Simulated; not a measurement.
# Sc3Cl3OCdN2, a composed functional: a self-consistent calculation at fixed positions

Program: an electronic-structure code (development build), plane waves with its own PAW datasets. The cell is a stack of two films. It was generated, and needn't be a real material.

## Input

Lengths are in Å, energies in eV and positions fractional. Keys for the starting density, mixing and convergence are left out.

```yaml
crystal:
  lattice:
    - [4.151424, -0.00225, 0.00562]
    - [0.003243, -5.96758, -0.010962]
    - [0.01289, 0.017449, 9.499567]
  atoms:
    - { symbol: Sc, position: [0.707502, 0.590033, 0.084413] }
    - { symbol: Sc, position: [0.737525, 0.089725, 0.08712] }
    - { symbol: Sc, position: [0.243319, 0.329466, 0.262263] }
    - { symbol: Cl, position: [0.243134, 0.831957, 0.25959] }
    - { symbol: O, position: [0.762229, 0.329732, 0.257556] }
    - { symbol: Cd, position: [0.927902, 0.019488, 0.649733] }
    - { symbol: "N", position: [0.929088, 0.261914, 0.511514] }
    - { symbol: "N", position: [0.916447, 0.756618, 0.791724] }
    - { symbol: Cl, position: [0.428631, 0.237475, 0.799576] }
    - { symbol: Cl, position: [0.423199, 0.821522, 0.538151] }
kpoints:
  mp_grid: { grid: [4, 3, 2], shift: [0.0, 0.5, 0.0] }
magnetization:
  spin_polarized: false
scf:
  occupations: { method: methfessel_paxton, width: 0.2464 }
  lower_state_search: "off"
hamiltonian:
  pseudopotentials: { kind: paw }
  xc: { exchange: { b88: 0.24, rpw86: 0.76 }, correlation: vwn5 }
basis:
  ecutwfc: 420
```

## Result

- Free energy: -19571.4941 eV per cell, -1957.1494 eV per atom (its zero depends on the PAW datasets)
- Energy extrapolated to zero smearing: -19571.4857 eV per cell
- Valence electrons: 90
- k-points at the start of the run: 14
- Spin: not polarised

Electrons near each atom are the smooth valence density's integral over a sphere (radii in Å: Sc 1.40, Cl 1.28, O 0.95, Cd 1.40, N 1.02). The spheres may overlap, only waves up to 11 Å⁻¹ are summed, and the values aren't ionic charges.

| Atom | Electrons |
|---|---|
| Sc 1 | 9.45 |
| Sc 2 | 9.52 |
| Sc 3 | 9.66 |
| Cl 4 | 6.21 |
| O 5 | 5.73 |
| Cd 6 | 19.00 |
| N 7 | 4.44 |
| N 8 | 4.35 |
| Cl 9 | 6.14 |
| Cl 10 | 6.21 |

Long-wave Fourier components of the smooth valence density, as its integral over the cell times exp(-iG·r), in electrons:

| h k l | d, Å | Re | Im |
|---|---|---|---|
| 0 0 1 | 9.499 | -3.27 | -4.49 |
| 0 1 0 | 5.968 | 16.1 | -10.7 |
| 0 1 -1 | 5.062 | -5.59 | -18.0 |
| 0 1 1 | 5.045 | -17.4 | 19.3 |
| 0 0 2 | 4.750 | -15.0 | -26.2 |
| 1 0 0 | 4.151 | 11.0 | 14.2 |
| 1 0 1 | 3.808 | -14.6 | 19.5 |
| 1 0 -1 | 3.800 | -5.95 | -0.67 |
| 0 1 -2 | 3.723 | -1.04 | 23.0 |
| 0 1 2 | 3.710 | 0.98 | -7.69 |
| 1 1 0 | 3.410 | 13.9 | 2.03 |
| 1 -1 0 | 3.406 | 9.50 | 6.81 |
| 1 -1 1 | 3.211 | -0.88 | 2.06 |
| 1 1 1 | 3.209 | -19.6 | 11.3 |

This state isn't known to be the ground state.
